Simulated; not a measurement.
# P2Tl2O8, r2SCAN: a self-consistent calculation at fixed positions

Program: an electronic-structure code (development build), plane waves with its own PAW datasets. The cell matches entry 2310637 of the Crystallography Open Database, at 0.993 times its volume per atom.

## Input

Lengths are in Å, energies in eV and positions fractional. Keys for the starting density, mixing and convergence are left out.

```yaml
crystal:
  lattice:
    - [2.691509, 3.996105, 0.0]
    - [2.691509, -3.996105, 0.0]
    - [0.0, 0.0, -7.055295]
  atoms:
    - { symbol: P, position: [0.358, 0.642, 0.75] }
    - { symbol: P, position: [0.642, 0.358, 0.25] }
    - { symbol: Tl, position: [0.0, 0.0, 0.0] }
    - { symbol: Tl, position: [0.0, 0.0, 0.5] }
    - { symbol: O, position: [0.706, 0.766, 0.75] }
    - { symbol: O, position: [0.294, 0.234, 0.25] }
    - { symbol: O, position: [0.766, 0.706, 0.25] }
    - { symbol: O, position: [0.234, 0.294, 0.75] }
    - { symbol: O, position: [0.246, 0.754, 0.93] }
    - { symbol: O, position: [0.754, 0.246, 0.43] }
    - { symbol: O, position: [0.754, 0.246, 0.07] }
    - { symbol: O, position: [0.246, 0.754, 0.57] }
kpoints:
  mp_grid: { grid: [4, 4, 3], shift: [0.5, 0.5, 0.0] }
magnetization:
  spin_polarized: false
scf:
  occupations: { method: fermi_dirac }
  lower_state_search: "off"
hamiltonian:
  pseudopotentials: { kind: paw }
  xc: r2scan
basis:
  ecutwfc: 500
```

## Result

- Free energy: -28983.9411 eV per cell, -2415.3284 eV per atom (its zero depends on the PAW datasets)
- Energy extrapolated to zero smearing: -28983.9411 eV per cell
- Valence electrons: 84
- k-points at the start of the run: 12
- Spin: not polarised

Electrons near each atom are the smooth valence density's integral over a sphere (radii in Å: P 1.39, Tl 1.40, O 0.95). The spheres may overlap, only waves up to 11 Å⁻¹ are summed, and the values aren't ionic charges.

| Atom | Electrons |
|---|---|
| P 1 | 9.41 |
| P 2 | 9.41 |
| Tl 3 | 11.40 |
| Tl 4 | 11.40 |
| O 5 | 5.92 |
| O 6 | 5.92 |
| O 7 | 5.92 |
| O 8 | 5.92 |
| O 9 | 5.94 |
| O 10 | 5.94 |
| O 11 | 5.94 |
| O 12 | 5.94 |

Long-wave Fourier components of the smooth valence density, as its integral over the cell times exp(-iG·r), in electrons:

| h k l | d, Å | Re | Im |
|---|---|---|---|
| 0 1 0 | 4.465 | 13.8 | 0.00 |
| 1 0 0 | 4.465 | 13.8 | 0.00 |
| 1 -1 0 | 3.996 | 14.6 | 0.00 |
| 0 1 1 | 3.773 | -12.4 | 0.00 |
| 0 1 -1 | 3.773 | 12.4 | 0.00 |
| 1 0 1 | 3.773 | 12.4 | 0.00 |
| 1 0 -1 | 3.773 | -12.4 | 0.00 |
| 0 0 2 | 3.528 | 4.65 | 0.00 |
| 1 -1 1 | 3.477 | -10.5 | 0.00 |
| 1 -1 -1 | 3.477 | 10.5 | 0.00 |
| 0 1 2 | 2.768 | 15.9 | 0.00 |
| 0 1 -2 | 2.768 | 15.9 | 0.00 |
| 1 0 2 | 2.768 | 15.9 | 0.00 |
| 1 0 -2 | 2.768 | 15.9 | 0.00 |

This state isn't known to be the ground state.
